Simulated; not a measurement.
# H2Hf, PBE: a self-consistent calculation at fixed positions

Program: an electronic-structure code (development build), plane waves with its own PAW datasets. The cell matches entry 2310961 of the Crystallography Open Database, at 1.010 times its volume per atom.

## Input

Lengths are in Å, energies in eV and positions fractional. Keys for the starting density, mixing and convergence are left out.

```yaml
crystal:
  lattice:
    - [-1.744978, 1.744978, 2.187995]
    - [1.744978, -1.744978, 2.187995]
    - [1.744978, 1.744978, -2.187995]
  atoms:
    - { symbol: H, position: [0.75, 0.25, 0.5] }
    - { symbol: H, position: [0.25, 0.75, 0.5] }
    - { symbol: Hf, position: [0.0, 0.0, 0.0] }
kpoints:
  mp_grid: { grid: [7, 7, 7], shift: [0.5, 0.5, 0.5] }
magnetization:
  spin_polarized: false
scf:
  occupations: { method: fermi_dirac }
  lower_state_search: "off"
hamiltonian:
  pseudopotentials: { kind: paw }
  xc: pbe
basis:
  ecutwfc: 420
```

## Result

- Free energy: -15754.5300 eV per cell, -5251.5100 eV per atom (its zero depends on the PAW datasets)
- Energy extrapolated to zero smearing: -15754.5206 eV per cell
- Valence electrons: 28
- k-points at the start of the run: 40
- Spin: not polarised

Electrons near each atom are the smooth valence density's integral over a sphere (radii in Å: H 0.66, Hf 1.40). The spheres may overlap, only waves up to 11 Å⁻¹ are summed, and the values aren't ionic charges.

| Atom | Electrons |
|---|---|
| H 1 | 0.74 |
| H 2 | 0.74 |
| Hf 3 | 24.11 |

Long-wave Fourier components of the smooth valence density, as its integral over the cell times exp(-iG·r), in electrons:

| h k l | d, Å | Re | Im |
|---|---|---|---|
| 0 1 0 | 2.728 | 16.2 | 0.00 |
| 0 1 -1 | 2.728 | 16.2 | 0.00 |
| 1 0 0 | 2.728 | 16.2 | 0.00 |
| 1 0 -1 | 2.728 | 16.2 | 0.00 |
| 0 0 1 | 2.468 | 13.9 | 0.00 |
| 1 -1 0 | 2.468 | 13.9 | 0.00 |
| 1 1 -1 | 2.188 | 12.4 | 0.00 |
| 1 -1 1 | 1.745 | 10.9 | 0.00 |
| 1 -1 -1 | 1.745 | 10.9 | 0.00 |
| 0 2 -1 | 1.637 | 9.88 | 0.00 |
| 1 1 0 | 1.637 | 9.88 | 0.00 |
| 1 1 -2 | 1.637 | 9.88 | 0.00 |
| 2 0 -1 | 1.637 | 9.88 | 0.00 |
| 0 1 1 | 1.470 | 7.52 | 0.00 |

This state isn't known to be the ground state.
